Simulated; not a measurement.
# Fe2PrGe2, r2SCAN: a self-consistent calculation at fixed positions

Program: an electronic-structure code (development build), plane waves with its own PAW datasets. The cell is a slab in vacuum. It was generated, and needn't be a real material.

## Input

Lengths are in Å, energies in eV and positions fractional. Keys for the starting density, mixing and convergence are left out.

```yaml
crystal:
  lattice:
    - [5.858599, 0.0, 0.0]
    - [-0.001911, -6.151637, 0.0]
    - [0.0, 0.0, 10.855646]
  atoms:
    - { symbol: Fe, position: [0.513553, 0.607692, 0.12033] }
    - { symbol: Fe, position: [0.946521, 0.631739, 0.115926] }
    - { symbol: Pr, position: [0.735296, 0.140653, 0.126152] }
    - { symbol: Ge, position: [0.264436, 0.268091, 0.046132] }
    - { symbol: Ge, position: [0.297106, 0.952629, 0.17385] }
kpoints:
  mp_grid: { grid: [3, 3, 1], shift: [0.0, 0.0, 0.0] }
magnetization:
  spin_polarized: false
scf:
  occupations: { method: methfessel_paxton, width: 0.03 }
hamiltonian:
  pseudopotentials: { kind: paw }
  xc: r2scan
basis:
  ecutwfc: 500
```

## Result

- Free energy: -24515.5702 eV per cell, -4903.1140 eV per atom (its zero depends on the PAW datasets)
- Energy extrapolated to zero smearing: -24515.5701 eV per cell
- Valence electrons: 73
- k-points at the start of the run: 5
- Spin: not polarised

Electrons near each atom are the smooth valence density's integral over a sphere (radii in Å: Fe 1.40, Pr 1.40, Ge 1.40). The spheres may overlap, only waves up to 11 Å⁻¹ are summed, and the values aren't ionic charges.

| Atom | Electrons |
|---|---|
| Fe 1 | 15.21 |
| Fe 2 | 15.04 |
| Pr 3 | 10.32 |
| Ge 4 | 12.84 |
| Ge 5 | 12.91 |

Long-wave Fourier components of the smooth valence density, as its integral over the cell times exp(-iG·r), in electrons:

| h k l | d, Å | Re | Im |
|---|---|---|---|
| 0 0 1 | 10.856 | 50.5 | -45.4 |
| 0 1 0 | 6.152 | -4.41 | 3.41 |
| 1 0 0 | 5.859 | -6.54 | -8.57 |
| 0 0 2 | 5.428 | 5.51 | -54.9 |
| 0 1 1 | 5.352 | 0.61 | -1.05 |
| 0 1 -1 | 5.352 | -14.6 | -0.64 |
| 1 0 1 | 5.156 | -6.86 | -1.11 |
| 1 0 -1 | 5.156 | -0.40 | -10.9 |
| 1 -1 0 | 4.243 | 4.34 | -9.72 |
| 1 1 0 | 4.242 | -7.75 | -6.55 |
| 0 1 2 | 4.070 | -0.75 | -3.71 |
| 0 1 -2 | 4.070 | -17.0 | -15.4 |
| 1 0 2 | 3.982 | 0.17 | 2.07 |
| 1 0 -2 | 3.982 | 3.17 | -7.40 |

This state isn't known to be the ground state.
